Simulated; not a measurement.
# Cr2Yb2Ge2, PBE with spin-orbit coupling: a self-consistent calculation at fixed positions

Program: an electronic-structure code (development build), plane waves with its own PAW datasets. The cell is a known structure type with other elements put in, at an estimated volume. It was generated, and needn't be a real material.

## Input

Lengths are in Å, energies in eV and positions fractional. Keys for the starting density, mixing and convergence are left out.

```yaml
crystal:
  lattice:
    - [0.0, 3.929953, 0.0]
    - [5.338756, -1.964976, 0.0]
    - [-1.216262, 1.964976, -5.357027]
  atoms:
    - { symbol: Cr, position: [0.19929, 0.80653, 0.40795] }
    - { symbol: Cr, position: [0.80071, 0.19347, 0.59205] }
    - { symbol: Yb, position: [0.4405, 0.65864, 0.77764] }
    - { symbol: Yb, position: [0.5595, 0.34136, 0.22236] }
    - { symbol: Ge, position: [0.15497, 0.11527, 0.80533] }
    - { symbol: Ge, position: [0.84503, 0.88473, 0.19467] }
kpoints:
  mp_grid: { grid: [5, 4, 4], shift: [0.0, 0.0, 0.5] }
magnetization:
  noncollinear: true
  spin_orbit: true
scf:
  occupations: { method: fermi_dirac }
hamiltonian:
  pseudopotentials: { kind: paw_fr }
  xc: pbe
basis:
  ecutwfc: 420
```

## Result

- Free energy: -42967.8970 eV per cell, -7161.3162 eV per atom (its zero depends on the PAW datasets)
- Energy extrapolated to zero smearing: -42967.6698 eV per cell
- Valence electrons: 104
- k-points at the start of the run: 40
- Spin: spinor wavefunctions, with every site's spin moment under 0.01 μB

Electrons near each atom are the smooth valence density's integral over a sphere (radii in Å: Cr 1.40, Yb 1.40, Ge 1.40). The spheres may overlap, only waves up to 11 Å⁻¹ are summed, and the values aren't ionic charges.

| Atom | Electrons |
|---|---|
| Cr 1 | 13.49 |
| Cr 2 | 13.49 |
| Yb 3 | 22.07 |
| Yb 4 | 22.07 |
| Ge 5 | 13.36 |
| Ge 6 | 13.36 |

Long-wave Fourier components of the smooth valence density, as its integral over the cell times exp(-iG·r), in electrons:

| h k l | d, Å | Re | Im |
|---|---|---|---|
| 0 0 1 | 5.357 | -4.91 | 0.00 |
| 0 1 0 | 5.206 | 4.16 | 0.00 |
| 0 1 -1 | 4.231 | 1.78 | 0.00 |
| 1 0 0 | 3.564 | -15.0 | 0.00 |
| 1 -1 1 | 3.564 | -15.0 | 0.00 |
| 1 -1 0 | 3.397 | 11.2 | 0.00 |
| 1 0 1 | 3.397 | 11.2 | 0.00 |
| 0 1 1 | 3.378 | -9.62 | 0.00 |
| 0 0 2 | 2.679 | -35.6 | 0.00 |
| 1 0 -1 | 2.668 | -22.0 | 0.00 |
| 1 -1 2 | 2.668 | -22.0 | 0.00 |
| 0 1 -2 | 2.631 | 22.9 | 0.00 |
| 1 1 0 | 2.630 | 39.1 | 0.00 |
| 1 -2 1 | 2.630 | 39.1 | 0.00 |

A later search on this cell and these settings reached a state 97 meV per atom lower, so the state above isn't the ground state.
